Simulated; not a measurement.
# K2Br4Au2Li4Sb2, a composed functional: a self-consistent calculation at fixed positions

Program: an electronic-structure code (development build), plane waves with its own PAW datasets. The cell is a stack of two films. It was generated, and needn't be a real material.

## Input

Lengths are in Å, energies in eV and positions fractional. Keys for the starting density, mixing and convergence are left out.

```yaml
crystal:
  lattice:
    - [4.851374, 0.008397, -0.000582]
    - [2.418415, -4.205159, -0.002939]
    - [-0.001987, 0.010449, 16.608669]
  atoms:
    - { symbol: K, position: [0.458869, 0.198301, 0.150122] }
    - { symbol: K, position: [0.789559, 0.546944, 0.456081] }
    - { symbol: Br, position: [0.796679, 0.54588, 0.22679] }
    - { symbol: Br, position: [0.120801, 0.868517, 0.530533] }
    - { symbol: Br, position: [0.140627, 0.875222, 0.072067] }
    - { symbol: Br, position: [0.455839, 0.19634, 0.381039] }
    - { symbol: Au, position: [0.949782, 0.783519, 0.739213] }
    - { symbol: Au, position: [0.297207, 0.095156, 0.91435] }
    - { symbol: Li, position: [0.623065, 0.447613, 0.691653] }
    - { symbol: Li, position: [0.961487, 0.780488, 0.875693] }
    - { symbol: Sb, position: [0.308022, 0.102319, 0.779467] }
    - { symbol: Sb, position: [0.61195, 0.444446, 0.961494] }
    - { symbol: Li, position: [0.270611, 0.129095, 0.646484] }
    - { symbol: Li, position: [0.617238, 0.448031, 0.824946] }
kpoints:
  mp_grid: { grid: [4, 4, 1], shift: [0.0, 0.0, 0.0] }
magnetization:
  spin_polarized: false
scf:
  occupations: { method: cold, width: 0.0321 }
  lower_state_search: "off"
hamiltonian:
  pseudopotentials: { kind: paw }
  xc: { exchange: { rpbe: 0.71, b88: 0.29 }, correlation: vwn5 }
basis:
  ecutwfc: 420
```

## Result

- Free energy: -54928.6187 eV per cell, -3923.4728 eV per atom (its zero depends on the PAW datasets)
- Energy extrapolated to zero smearing: -54928.6199 eV per cell
- Valence electrons: 126
- k-points at the start of the run: 10
- Spin: not polarised

Electrons near each atom are the smooth valence density's integral over a sphere (radii in Å: K 1.40, Br 1.40, Au 1.40, Li 1.40, Sb 1.40). The spheres may overlap, only waves up to 11 Å⁻¹ are summed, and the values aren't ionic charges.

| Atom | Electrons |
|---|---|
| K 1 | 7.91 |
| K 2 | 7.91 |
| Br 3 | 6.07 |
| Br 4 | 6.11 |
| Br 5 | 6.09 |
| Br 6 | 6.10 |
| Au 7 | 17.94 |
| Au 8 | 18.16 |
| Li 9 | 2.55 |
| Li 10 | 2.97 |
| Sb 11 | 13.62 |
| Sb 12 | 13.18 |
| Li 13 | 2.90 |
| Li 14 | 3.06 |

Long-wave Fourier components of the smooth valence density, as its integral over the cell times exp(-iG·r), in electrons:

| h k l | d, Å | Re | Im |
|---|---|---|---|
| 0 0 1 | 16.609 | 24.4 | 33.1 |
| 0 0 2 | 8.304 | -5.70 | 19.0 |
| 0 0 3 | 5.536 | -8.68 | -10.2 |
| 1 0 0 | 4.210 | -5.60 | -10.3 |
| 0 1 0 | 4.209 | 10.8 | -5.87 |
| 1 1 0 | 4.197 | -12.9 | -5.59 |
| 0 0 4 | 4.152 | 15.3 | 24.2 |
| 0 1 -1 | 4.082 | 12.7 | -28.5 |
| 1 0 1 | 4.081 | -1.83 | -0.93 |
| 1 0 -1 | 4.080 | -26.9 | -20.4 |
| 0 1 1 | 4.079 | -1.02 | 2.69 |
| 1 1 -1 | 4.070 | 2.67 | -1.86 |
| 1 1 1 | 4.068 | 1.39 | -11.9 |
| 0 1 -2 | 3.756 | -19.7 | -7.97 |

This state isn't known to be the ground state.
